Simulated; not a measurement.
# Mg4V4O12, PBE +U: a self-consistent calculation at fixed positions

Program: an electronic-structure code (development build), plane waves with its own PAW datasets. The cell matches entry 9009749 of the Crystallography Open Database, at 1.037 times its volume per atom.

## Input

Lengths are in Å, energies in eV and positions fractional. Keys for the starting density, mixing and convergence are left out.

```yaml
crystal:
  lattice:
    - [5.30717889, 0.0, 0.0]
    - [0.0, 10.15075146, 0.0]
    - [0.0, 0.0, -5.35475421]
  atoms:
    - { symbol: Mg, position: [0.0, 0.4267, 0.0] }
    - { symbol: Mg, position: [0.5, 0.9267, 0.0] }
    - { symbol: Mg, position: [0.0, 0.5733, 0.5] }
    - { symbol: Mg, position: [0.5, 0.0733, 0.5] }
    - { symbol: V, position: [0.0, 0.0686, 0.989] }
    - { symbol: V, position: [0.5, 0.5686, 0.989] }
    - { symbol: V, position: [0.0, 0.9314, 0.489] }
    - { symbol: V, position: [0.5, 0.4314, 0.489] }
    - { symbol: O, position: [0.2383, 0.995, 0.736] }
    - { symbol: O, position: [0.7383, 0.495, 0.736] }
    - { symbol: O, position: [0.2617, 0.505, 0.236] }
    - { symbol: O, position: [0.7617, 0.005, 0.236] }
    - { symbol: O, position: [0.2617, 0.495, 0.736] }
    - { symbol: O, position: [0.7617, 0.995, 0.736] }
    - { symbol: O, position: [0.2383, 0.005, 0.236] }
    - { symbol: O, position: [0.7383, 0.505, 0.236] }
    - { symbol: O, position: [0.0, 0.233, 0.975] }
    - { symbol: O, position: [0.5, 0.733, 0.975] }
    - { symbol: O, position: [0.0, 0.767, 0.475] }
    - { symbol: O, position: [0.5, 0.267, 0.475] }
kpoints:
  mp_grid: { grid: [4, 2, 4], shift: [0.0, 0.0, 0.0] }
magnetization:
  spin_polarized: true
scf:
  occupations: { method: fermi_dirac }
hamiltonian:
  pseudopotentials: { kind: paw }
  xc: pbe
  hubbard:
    projectors: all-electron-ortho-atomic
    sites: [{ species: V, l: d, u_eff: 4.75 }]
basis:
  ecutwfc: 420
```

## Result

- Free energy: -26159.4265 eV per cell, -1307.9713 eV per atom (its zero depends on the PAW datasets)
- Energy extrapolated to zero smearing: -26159.4265 eV per cell
- Valence electrons: 164
- k-points at the start of the run: 18
- Spin: collinear
- Total spin moment of the cell: about 4.0 μB

Electrons near each atom are the smooth valence density's integral over a sphere (radii in Å: Mg 1.40, V 1.40, O 0.95). The spheres may overlap, only waves up to 11 Å⁻¹ are summed, and the values aren't ionic charges. The spin moments are the program's own, from other spheres that don't overlap.

| Atom | Electrons | Spin moment, μB |
|---|---|---|
| Mg 1 | 9.63 | 0.00 |
| Mg 2 | 9.63 | 0.00 |
| Mg 3 | 9.63 | 0.00 |
| Mg 4 | 9.63 | 0.00 |
| V 5 | 13.48 | 0.76 |
| V 6 | 13.48 | 0.76 |
| V 7 | 13.48 | 0.76 |
| V 8 | 13.48 | 0.76 |
| O 9 | 5.78 | -0.02 |
| O 10 | 5.78 | -0.02 |
| O 11 | 5.78 | -0.02 |
| O 12 | 5.78 | -0.02 |
| O 13 | 5.78 | -0.02 |
| O 14 | 5.78 | -0.02 |
| O 15 | 5.78 | -0.02 |
| O 16 | 5.78 | -0.02 |
| O 17 | 5.75 | -0.08 |
| O 18 | 5.75 | -0.08 |
| O 19 | 5.75 | -0.08 |
| O 20 | 5.75 | -0.08 |

Long-wave Fourier components of the smooth valence density, as the integral over the cell of the density times exp(-iG·r), in electrons:

| h k l | d, Å | Re | Im |
|---|---|---|---|
| 0 2 0 | 5.075 | 70.7 | 0.00 |
| 1 1 0 | 4.703 | 13.3 | 0.00 |
| 1 -1 0 | 4.703 | 13.3 | 0.00 |
| 0 2 1 | 3.684 | 0.01 | -8.08 |
| 0 2 -1 | 3.684 | -0.01 | -8.08 |
| 1 1 1 | 3.534 | 4.08 | -48.0 |
| 1 1 -1 | 3.534 | -4.08 | -48.0 |
| 1 -1 1 | 3.534 | -4.08 | 48.0 |
| 1 -1 -1 | 3.534 | 4.08 | 48.0 |
| 1 3 0 | 2.853 | 0.25 | 0.00 |
| 1 -3 0 | 2.853 | 0.25 | 0.00 |
| 0 0 2 | 2.677 | 39.1 | 3.27 |
| 2 0 0 | 2.654 | 39.8 | 0.00 |
| 0 4 0 | 2.538 | 35.3 | 0.00 |

This state isn't known to be the ground state.
